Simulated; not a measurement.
# CrO2H, a composed functional: a self-consistent calculation at fixed positions

Program: an electronic-structure code (development build), plane waves with its own PAW datasets. The cell is strained, with displaced atoms. It was generated, and needn't be a real material.

## Input

Lengths are in Å, energies in eV and positions fractional. Keys for the starting density, mixing and convergence are left out.

```yaml
crystal:
  lattice:
    - [2.986707, 0.081982, -0.007233]
    - [-1.422355, 2.564684, 0.043111]
    - [-0.05822, -1.668466, 4.538944]
  atoms:
    - { symbol: Cr, position: [0.981887, 0.996868, 0.987448], spin: 3.0 }
    - { symbol: O, position: [0.614852, 0.202946, 0.794808], spin: 0.0 }
    - { symbol: O, position: [0.414416, 0.783236, 0.234675], spin: 0.0 }
    - { symbol: H, position: [0.523474, 0.987439, 0.47179], spin: 0.0 }
kpoints:
  mp_grid: { grid: [4, 4, 2], shift: [0, 0, 0] }
magnetization:
  spin_polarized: true
scf:
  occupations: { method: gaussian, width: 0.0529 }
hamiltonian:
  pseudopotentials: { kind: paw }
  xc:
    exchange: pbe
    correlation: pbe
    exx: { coeff: 0.437, omega: 0.236 }
basis:
  ecutwfc: 420
```

## Result

The hybrid ran on the mesh above. Its free energy and density were then corrected to a 7×7×4 mesh, by adding the change that a PBE run showed between the two meshes.

- Free energy: -4529.0254 eV per cell, -1132.2564 eV per atom (its zero depends on the PAW datasets)
- Valence electrons: 27
- k-points at the start of the run: 20
- Spin: collinear
- Total spin moment of the cell: about 3.0 μB

Electrons near each atom are the smooth valence density's integral over a sphere (radii in Å: Cr 1.40, O 0.95, H 0.66). The spheres may overlap, only waves up to 11 Å⁻¹ are summed, and the values aren't ionic charges. The spin moments are the program's own, from other spheres that don't overlap.

| Atom | Electrons | Spin moment, μB |
|---|---|---|
| Cr 1 | 14.04 | 2.36 |
| O 2 | 5.89 | 0.01 |
| O 3 | 5.89 | 0.00 |
| H 4 | 0.81 | 0.00 |

Long-wave Fourier components of the smooth valence density, as the integral over the cell of the density times exp(-iG·r), in electrons:

| h k l | d, Å | Re | Im |
|---|---|---|---|
| 0 0 1 | 4.564 | 12.6 | 0.57 |
| 1 0 0 | 2.608 | 1.29 | 1.65 |
| 0 1 -1 | 2.542 | 0.60 | -1.46 |
| 1 -1 0 | 2.496 | 1.63 | 1.65 |
| 1 0 -1 | 2.464 | 11.7 | 0.19 |
| 0 1 0 | 2.457 | 10.3 | 0.26 |
| 1 -1 1 | 2.357 | 11.4 | 0.46 |
| 0 0 2 | 2.282 | 1.15 | 2.56 |
| 1 0 1 | 2.107 | 2.45 | 2.27 |
| 1 -1 -1 | 2.054 | 2.22 | 0.19 |
| 0 1 -2 | 2.042 | 3.38 | -1.87 |
| 0 1 1 | 1.915 | 11.8 | 0.25 |
| 1 0 -2 | 1.895 | 11.5 | 0.37 |
| 1 -1 2 | 1.840 | 10.4 | -0.19 |

This state isn't known to be the ground state. The atoms' spin moments are those before the correction to the finer mesh. A hybrid can settle in a wrong state on a partly filled d or f shell, so these values are doubtful.
